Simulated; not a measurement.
# MoPt3, PBE: a self-consistent calculation at fixed positions

Program: an electronic-structure code (development build), plane waves with its own PAW datasets. The cell is disordered. It was generated, and needn't be a real material.

## Input

Lengths are in Å, energies in eV and positions fractional. Keys for the starting density, mixing and convergence are left out.

```yaml
crystal:
  lattice:
    - [3.468299, -0.892554, 0.179172]
    - [0.128764, 4.505961, 0.111825]
    - [0.688016, -0.253086, 4.490445]
  atoms:
    - { symbol: Mo, position: [0.903747, 0.060627, 0.703984] }
    - { symbol: Pt, position: [0.239833, 0.892501, 0.127287] }
    - { symbol: Pt, position: [0.775268, 0.360038, 0.221055] }
    - { symbol: Pt, position: [0.317303, 0.626563, 0.596507] }
kpoints:
  mp_grid: { grid: [5, 4, 4], shift: [0.0, 0.5, 0.0] }
magnetization:
  spin_polarized: false
scf:
  occupations: { method: fermi_dirac }
  lower_state_search: "off"
hamiltonian:
  pseudopotentials: { kind: paw }
  xc: pbe
basis:
  ecutwfc: 420
```

## Result

- Free energy: -42524.2176 eV per cell, -10631.0544 eV per atom (its zero depends on the PAW datasets)
- Energy extrapolated to zero smearing: -42524.1509 eV per cell
- Valence electrons: 68
- k-points at the start of the run: 40
- Spin: not polarised

Electrons near each atom are the smooth valence density's integral over a sphere (radii in Å: Mo 1.40, Pt 1.40). The spheres may overlap, only waves up to 11 Å⁻¹ are summed, and the values aren't ionic charges.

| Atom | Electrons |
|---|---|
| Mo 1 | 12.55 |
| Pt 2 | 17.16 |
| Pt 3 | 17.03 |
| Pt 4 | 17.14 |

Long-wave Fourier components of the smooth valence density, as its integral over the cell times exp(-iG·r), in electrons:

| h k l | d, Å | Re | Im |
|---|---|---|---|
| 0 0 1 | 4.448 | -2.14 | -6.01 |
| 0 1 0 | 4.398 | 1.75 | 4.14 |
| 1 0 0 | 3.421 | 4.81 | -6.22 |
| 0 1 1 | 3.159 | 3.93 | 0.92 |
| 0 1 -1 | 3.096 | 14.3 | -5.71 |
| 1 -1 0 | 3.043 | -15.4 | 2.13 |
| 1 0 1 | 3.035 | 6.97 | 2.61 |
| 1 -1 1 | 2.740 | -25.0 | -1.70 |
| 1 0 -1 | 2.474 | -1.35 | 0.03 |
| 1 1 0 | 2.452 | 25.5 | -8.60 |
| 1 -1 -1 | 2.332 | 14.6 | -24.3 |
| 1 1 1 | 2.310 | -15.8 | -7.49 |
| 0 0 2 | 2.224 | -8.93 | -20.1 |
| 0 2 0 | 2.199 | 3.73 | 3.66 |

This state isn't known to be the ground state.
